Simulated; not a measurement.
# CsIO4, a composed functional: a self-consistent calculation at fixed positions

Program: an electronic-structure code (development build), plane waves with its own PAW datasets. The cell is a known structure type with other elements put in, at an estimated volume. It was generated, and needn't be a real material.

## Input

Lengths are in Å, energies in eV and positions fractional. Keys for the starting density, mixing and convergence are left out.

```yaml
crystal:
  lattice:
    - [0.0, 4.23671, 4.23671]
    - [4.23671, 0.0, 4.23671]
    - [4.23671, 4.23671, 0.0]
  atoms:
    - { symbol: Cs, position: [0.5, 0.5, 0.5] }
    - { symbol: I, position: [0.0, 0.0, 0.0] }
    - { symbol: O, position: [0.127, 0.127, 0.127] }
    - { symbol: O, position: [0.619, 0.127, 0.127] }
    - { symbol: O, position: [0.127, 0.127, 0.619] }
    - { symbol: O, position: [0.127, 0.619, 0.127] }
kpoints:
  mp_grid: { grid: [4, 4, 4], shift: [0.0, 0.0, 0.0] }
magnetization:
  spin_polarized: false
scf:
  occupations: { method: fermi_dirac }
  lower_state_search: "off"
hamiltonian:
  pseudopotentials: { kind: paw }
  xc: { exchange: r2scan, correlation: pbe }
basis:
  ecutwfc: 500
```

## Result

- Free energy: -15480.4380 eV per cell, -2580.0730 eV per atom (its zero depends on the PAW datasets)
- Energy extrapolated to zero smearing: -15480.4380 eV per cell
- Valence electrons: 50
- k-points at the start of the run: 8
- Spin: not polarised

Electrons near each atom are the smooth valence density's integral over a sphere (radii in Å: Cs 1.40, I 1.40, O 0.95). The spheres may overlap, only waves up to 11 Å⁻¹ are summed, and the values aren't ionic charges.

| Atom | Electrons |
|---|---|
| Cs 1 | 6.68 |
| I 2 | 16.01 |
| O 3 | 5.62 |
| O 4 | 5.62 |
| O 5 | 5.62 |
| O 6 | 5.62 |

Long-wave Fourier components of the smooth valence density, as the integral over the cell of the density times exp(-iG·r), in electrons:

| h k l | d, Å | Re | Im |
|---|---|---|---|
| 0 0 1 | 4.892 | 14.9 | -8.12 |
| 0 1 0 | 4.892 | 14.9 | -8.12 |
| 1 0 0 | 4.892 | 14.9 | -8.12 |
| 1 1 1 | 4.892 | 14.9 | 8.12 |
| 0 1 1 | 4.237 | 16.7 | 0.00 |
| 1 0 1 | 4.237 | 16.7 | 0.00 |
| 1 1 0 | 4.237 | 16.7 | 0.00 |
| 0 1 -1 | 2.996 | 12.6 | 0.00 |
| 1 0 -1 | 2.996 | 12.6 | 0.00 |
| 1 1 2 | 2.996 | 12.6 | 0.00 |
| 1 2 1 | 2.996 | 12.6 | 0.00 |
| 1 -1 0 | 2.996 | 12.6 | 0.00 |
| 2 1 1 | 2.996 | 12.6 | 0.00 |
| 0 1 2 | 2.555 | 0.86 | -5.63 |

This state isn't known to be the ground state.
